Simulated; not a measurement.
# K8Ag4S16Nb3, r2SCAN: a self-consistent calculation at fixed positions

Program: an electronic-structure code (development build), plane waves with its own PAW datasets. The cell is a crystal's, with a point defect. It was generated, and needn't be a real material.

## Input

Lengths are in Å, energies in eV and positions fractional. Keys for the starting density, mixing and convergence are left out.

```yaml
crystal:
  lattice:
    - [-8.947521, 6.606482, 0.025703]
    - [2.945131, -0.006135, 11.391506]
    - [2.958273, 6.573917, -0.007008]
  atoms:
    - { symbol: K, position: [0.26976, 0.101998, 0.475205] }
    - { symbol: K, position: [0.773958, 0.113516, 0.966058] }
    - { symbol: K, position: [0.102232, 0.404829, 0.636838] }
    - { symbol: K, position: [0.609794, 0.398151, 0.14333] }
    - { symbol: K, position: [0.215049, 0.883719, 0.033539] }
    - { symbol: K, position: [0.711205, 0.871387, 0.545937] }
    - { symbol: K, position: [0.403614, 0.603039, 0.838079] }
    - { symbol: K, position: [0.910913, 0.61779, 0.323433] }
    - { symbol: Ag, position: [0.433236, 0.739852, 0.305783] }
    - { symbol: Ag, position: [0.932394, 0.75794, 0.811143] }
    - { symbol: Ag, position: [0.058908, 0.249969, 0.189468] }
    - { symbol: Ag, position: [0.562696, 0.253298, 0.678104] }
    - { symbol: S, position: [0.123813, 0.135039, 0.916016] }
    - { symbol: S, position: [0.623326, 0.12927, 0.422866] }
    - { symbol: S, position: [0.431699, 0.131958, 0.009049] }
    - { symbol: S, position: [0.938046, 0.129596, 0.522764] }
    - { symbol: S, position: [0.294028, 0.36378, 0.182322] }
    - { symbol: S, position: [0.791047, 0.360152, 0.666276] }
    - { symbol: S, position: [0.406847, 0.372705, 0.63376] }
    - { symbol: S, position: [0.894897, 0.354972, 0.14214] }
    - { symbol: S, position: [0.388474, 0.874839, 0.564867] }
    - { symbol: S, position: [0.873629, 0.867036, 0.076313] }
    - { symbol: S, position: [0.064567, 0.870618, 0.466428] }
    - { symbol: S, position: [0.553023, 0.865554, 0.989007] }
    - { symbol: S, position: [0.203207, 0.636871, 0.348112] }
    - { symbol: S, position: [0.711113, 0.632696, 0.818185] }
    - { symbol: S, position: [0.119373, 0.635341, 0.839616] }
    - { symbol: S, position: [0.602466, 0.637515, 0.346788] }
    - { symbol: Nb, position: [0.683315, 0.744412, 0.075305] }
    - { symbol: Nb, position: [0.313609, 0.253448, 0.949404] }
    - { symbol: Nb, position: [0.808723, 0.249393, 0.446258] }
kpoints:
  mp_grid: { grid: [2, 2, 3], shift: [0.5, 0.0, 0.5] }
magnetization:
  spin_polarized: false
scf:
  occupations: { method: fermi_dirac, width: 0.0605 }
  lower_state_search: "off"
hamiltonian:
  pseudopotentials: { kind: paw }
  xc: r2scan
basis:
  ecutwfc: 500
```

## Result

- Free energy: -70965.7147 eV per cell, -2289.2166 eV per atom (its zero depends on the PAW datasets)
- Energy extrapolated to zero smearing: -70965.6041 eV per cell
- Valence electrons: 283
- k-points at the start of the run: 6
- Spin: not polarised

Electrons near each atom are the smooth valence density's integral over a sphere (radii in Å: K 1.40, Ag 1.40, S 1.32, Nb 1.40). The spheres may overlap, only waves up to 11 Å⁻¹ are summed, and the values aren't ionic charges.

| Atom | Electrons |
|---|---|
| K 1 | 7.81 |
| K 2 | 7.81 |
| K 3 | 7.81 |
| K 4 | 7.81 |
| K 5 | 7.80 |
| K 6 | 7.81 |
| K 7 | 7.81 |
| K 8 | 7.80 |
| Ag 9 | 18.07 |
| Ag 10 | 18.00 |
| Ag 11 | 18.10 |
| Ag 12 | 18.13 |
| S 13 | 5.33 |
| S 14 | 5.36 |
| S 15 | 5.46 |
| S 16 | 5.35 |
| S 17 | 5.42 |
| S 18 | 5.52 |
| S 19 | 5.32 |
| S 20 | 5.41 |
| S 21 | 4.97 |
| S 22 | 5.38 |
| S 23 | 4.98 |
| S 24 | 5.33 |
| S 25 | 5.00 |
| S 26 | 5.33 |
| S 27 | 4.96 |
| S 28 | 5.58 |
| Nb 29 | 11.71 |
| Nb 30 | 11.63 |
| Nb 31 | 11.75 |

Long-wave Fourier components of the smooth valence density, as its integral over the cell times exp(-iG·r), in electrons:

| h k l | d, Å | Re | Im |
|---|---|---|---|
| 0 1 0 | 11.400 | -1.52 | -10.3 |
| 1 0 0 | 10.586 | -5.52 | 11.3 |
| 1 -1 0 | 8.820 | 12.4 | 5.22 |
| 1 1 0 | 7.004 | -6.38 | -4.51 |
| 0 0 1 | 6.966 | 8.04 | -5.64 |
| 1 0 1 | 6.582 | -1.75 | -10.6 |
| 0 1 1 | 6.385 | 5.74 | 11.5 |
| 1 1 1 | 5.701 | -77.3 | -1.12 |
| 0 2 0 | 5.700 | -95.5 | -0.35 |
| 1 -1 1 | 5.699 | 75.0 | -0.28 |
| 0 1 -1 | 5.584 | -4.20 | 8.80 |
| 1 -2 0 | 5.575 | 4.51 | -15.3 |
| 2 0 0 | 5.293 | 9.46 | 5.32 |
| 2 -1 0 | 5.281 | 8.46 | -6.54 |

This state isn't known to be the ground state.
